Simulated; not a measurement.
# Ni2As2, PBEsol: a self-consistent calculation at fixed positions

Program: an electronic-structure code (development build), plane waves with its own PAW datasets. The cell is strained, with displaced atoms. It was generated, and needn't be a real material.

## Input

Lengths are in Å, energies in eV and positions fractional. Keys for the starting density, mixing and convergence are left out.

```yaml
crystal:
  lattice:
    - [1.823391, 3.162967, 0.001127]
    - [-1.811625, 3.156175, -0.022682]
    - [0.033109, -0.017306, 5.084532]
  atoms:
    - { symbol: Ni, position: [0.004361, 0.976926, 0.012187] }
    - { symbol: Ni, position: [0.985765, 0.025621, 0.505671] }
    - { symbol: As, position: [0.330515, 0.362526, 0.234805] }
    - { symbol: As, position: [0.633189, 0.676015, 0.747994] }
kpoints:
  mp_grid: { grid: [6, 6, 4], shift: [0.5, 0.0, 0.5] }
magnetization:
  spin_polarized: false
scf:
  occupations: { method: fermi_dirac }
  lower_state_search: "off"
hamiltonian:
  pseudopotentials: { kind: paw }
  xc: pbesol
basis:
  ecutwfc: 420
```

## Result

- Free energy: -21237.1448 eV per cell, -5309.2862 eV per atom (its zero depends on the PAW datasets)
- Energy extrapolated to zero smearing: -21237.1049 eV per cell
- Valence electrons: 66
- k-points at the start of the run: 72
- Spin: not polarised

Electrons near each atom are the smooth valence density's integral over a sphere (radii in Å: Ni 1.38, As 1.40). The spheres may overlap, only waves up to 11 Å⁻¹ are summed, and the values aren't ionic charges.

| Atom | Electrons |
|---|---|
| Ni 1 | 18.06 |
| Ni 2 | 17.92 |
| As 3 | 14.24 |
| As 4 | 14.19 |

Long-wave Fourier components of the smooth valence density, as the integral over the cell of the density times exp(-iG·r), in electrons:

| h k l | d, Å | Re | Im |
|---|---|---|---|
| 0 0 1 | 5.084 | 1.02 | -0.60 |
| 1 1 0 | 3.159 | 20.3 | 0.69 |
| 1 0 0 | 3.156 | 15.9 | -0.52 |
| 0 1 0 | 3.146 | 16.2 | 1.17 |
| 0 1 -1 | 2.693 | 14.6 | 1.86 |
| 1 1 -1 | 2.692 | -17.8 | 4.04 |
| 1 0 1 | 2.691 | -15.3 | -4.64 |
| 1 1 1 | 2.675 | 17.0 | 2.71 |
| 1 0 -1 | 2.672 | 14.6 | -0.11 |
| 0 1 1 | 2.658 | -15.4 | 4.45 |
| 0 0 2 | 2.542 | 7.10 | -4.74 |
| 0 1 -2 | 1.992 | 28.9 | 0.13 |
| 1 0 2 | 1.987 | 27.7 | -0.11 |
| 1 1 -2 | 1.987 | 24.3 | 2.35 |

This state isn't known to be the ground state. Spin polarisation was switched off, and a magnetic state may lie much lower.
